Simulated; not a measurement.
# Zn2CaP2, r2SCAN: a self-consistent calculation at fixed positions

Program: an electronic-structure code (development build), plane waves with its own PAW datasets. The cell is a known structure type with other elements put in, at an estimated volume. It was generated, and needn't be a real material.

## Input

Lengths are in Å, energies in eV and positions fractional. Keys for the starting density, mixing and convergence are left out.

```yaml
crystal:
  lattice:
    - [1.983498, 3.435519, 0.0]
    - [-1.983498, 3.435519, 0.0]
    - [0.0, 0.0, 6.521383]
  atoms:
    - { symbol: Zn, position: [0.3333, 0.3334, 0.6369] }
    - { symbol: Zn, position: [0.6667, 0.6666, 0.3631] }
    - { symbol: Ca, position: [0.0, 0.0, 0.0] }
    - { symbol: P, position: [0.3333, 0.3334, 0.2405] }
    - { symbol: P, position: [0.6667, 0.6666, 0.7595] }
kpoints:
  mp_grid: { grid: [5, 5, 3], shift: [0.0, 0.0, 0.0] }
magnetization:
  spin_polarized: false
scf:
  occupations: { method: fermi_dirac, width: 0.0849 }
  lower_state_search: "off"
hamiltonian:
  pseudopotentials: { kind: paw }
  xc: r2scan
basis:
  ecutwfc: 500
```

## Result

- Free energy: -9995.2560 eV per cell, -1999.0512 eV per atom (its zero depends on the PAW datasets)
- Energy extrapolated to zero smearing: -9995.2559 eV per cell
- Valence electrons: 44
- k-points at the start of the run: 24
- Spin: not polarised

Electrons near each atom are the smooth valence density's integral over a sphere (radii in Å: Zn 1.40, Ca 1.40, P 1.39). The spheres may overlap, only waves up to 11 Å⁻¹ are summed, and the values aren't ionic charges.

| Atom | Electrons |
|---|---|
| Zn 1 | 11.38 |
| Zn 2 | 11.38 |
| Ca 3 | 8.63 |
| P 4 | 4.76 |
| P 5 | 4.76 |

Long-wave Fourier components of the smooth valence density, as its integral over the cell times exp(-iG·r), in electrons:

| h k l | d, Å | Re | Im |
|---|---|---|---|
| 0 0 1 | 6.521 | -5.23 | 0.00 |
| 0 1 0 | 3.436 | -5.19 | 0.00 |
| 1 0 0 | 3.436 | -5.18 | 0.00 |
| 1 1 0 | 3.436 | -5.18 | 0.00 |
| 0 0 2 | 3.261 | -0.95 | 0.00 |
| 0 1 1 | 3.039 | 18.9 | 0.00 |
| 0 1 -1 | 3.039 | 3.22 | 0.00 |
| 1 0 1 | 3.039 | 18.9 | 0.00 |
| 1 0 -1 | 3.039 | 3.21 | 0.00 |
| 1 1 1 | 3.039 | 3.21 | 0.00 |
| 1 1 -1 | 3.039 | 18.9 | 0.00 |
| 0 1 2 | 2.365 | -6.22 | 0.00 |
| 0 1 -2 | 2.365 | 19.1 | 0.00 |
| 1 0 2 | 2.365 | -6.23 | 0.00 |

This state isn't known to be the ground state.
